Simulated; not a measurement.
# CoO3La2, PBE: a self-consistent calculation at fixed positions

Program: an electronic-structure code (development build), plane waves with its own PAW datasets. The cell is a known structure type with other elements put in, then strained and with its atoms displaced. It was generated, and needn't be a real material.

## Input

Lengths are in Å, energies in eV and positions fractional. Keys for the starting density, mixing and convergence are left out.

```yaml
crystal:
  lattice:
    - [2.509354, 2.303534, -0.04658]
    - [2.471067, -2.26293, -0.01533]
    - [1.71939, 0.086489, -11.049975]
  atoms:
    - { symbol: Co, position: [0.708718, 0.697257, 0.497466] }
    - { symbol: O, position: [0.203285, 0.166965, 0.508578] }
    - { symbol: O, position: [0.832488, 0.852602, 0.315419] }
    - { symbol: La, position: [0.310765, 0.284396, 0.279792] }
    - { symbol: La, position: [0.190936, 0.181619, 0.711377] }
    - { symbol: O, position: [0.711759, 0.718866, 0.657878] }
kpoints:
  mp_grid: { grid: [5, 5, 2], shift: [0.0, 0.0, 0.0] }
magnetization:
  spin_polarized: false
scf:
  occupations: { method: fermi_dirac }
  lower_state_search: "off"
hamiltonian:
  pseudopotentials: { kind: paw }
  xc: pbe
basis:
  ecutwfc: 420
```

## Result

- Free energy: -19331.4049 eV per cell, -3221.9008 eV per atom (its zero depends on the PAW datasets)
- Energy extrapolated to zero smearing: -19331.3117 eV per cell
- Valence electrons: 57
- k-points at the start of the run: 26
- Spin: not polarised

Electrons near each atom are the smooth valence density's integral over a sphere (radii in Å: Co 1.39, O 0.95, La 1.40). The spheres may overlap, only waves up to 11 Å⁻¹ are summed, and the values aren't ionic charges.

| Atom | Electrons |
|---|---|
| Co 1 | 16.82 |
| O 2 | 5.57 |
| O 3 | 5.76 |
| La 4 | 8.44 |
| La 5 | 8.44 |
| O 6 | 5.77 |

Long-wave Fourier components of the smooth valence density, as its integral over the cell times exp(-iG·r), in electrons:

| h k l | d, Å | Re | Im |
|---|---|---|---|
| 0 0 1 | 11.027 | -32.3 | -0.52 |
| 0 0 2 | 5.513 | 0.84 | -1.93 |
| 0 0 3 | 3.676 | -2.13 | 3.19 |
| 1 0 0 | 3.368 | -0.84 | 8.07 |
| 1 0 1 | 3.338 | 1.96 | -10.1 |
| 0 1 0 | 3.321 | 0.96 | 7.89 |
| 0 1 1 | 3.273 | 0.66 | -10.8 |
| 1 0 -1 | 3.115 | 1.25 | -10.4 |
| 0 1 -1 | 3.093 | 1.34 | -9.75 |
| 1 0 2 | 3.046 | -3.04 | 11.6 |
| 0 1 2 | 2.983 | -3.68 | 11.9 |
| 0 0 4 | 2.757 | 17.8 | -0.68 |
| 1 0 -2 | 2.728 | -2.77 | 8.05 |
| 0 1 -2 | 2.724 | -4.17 | 8.25 |

This state isn't known to be the ground state.
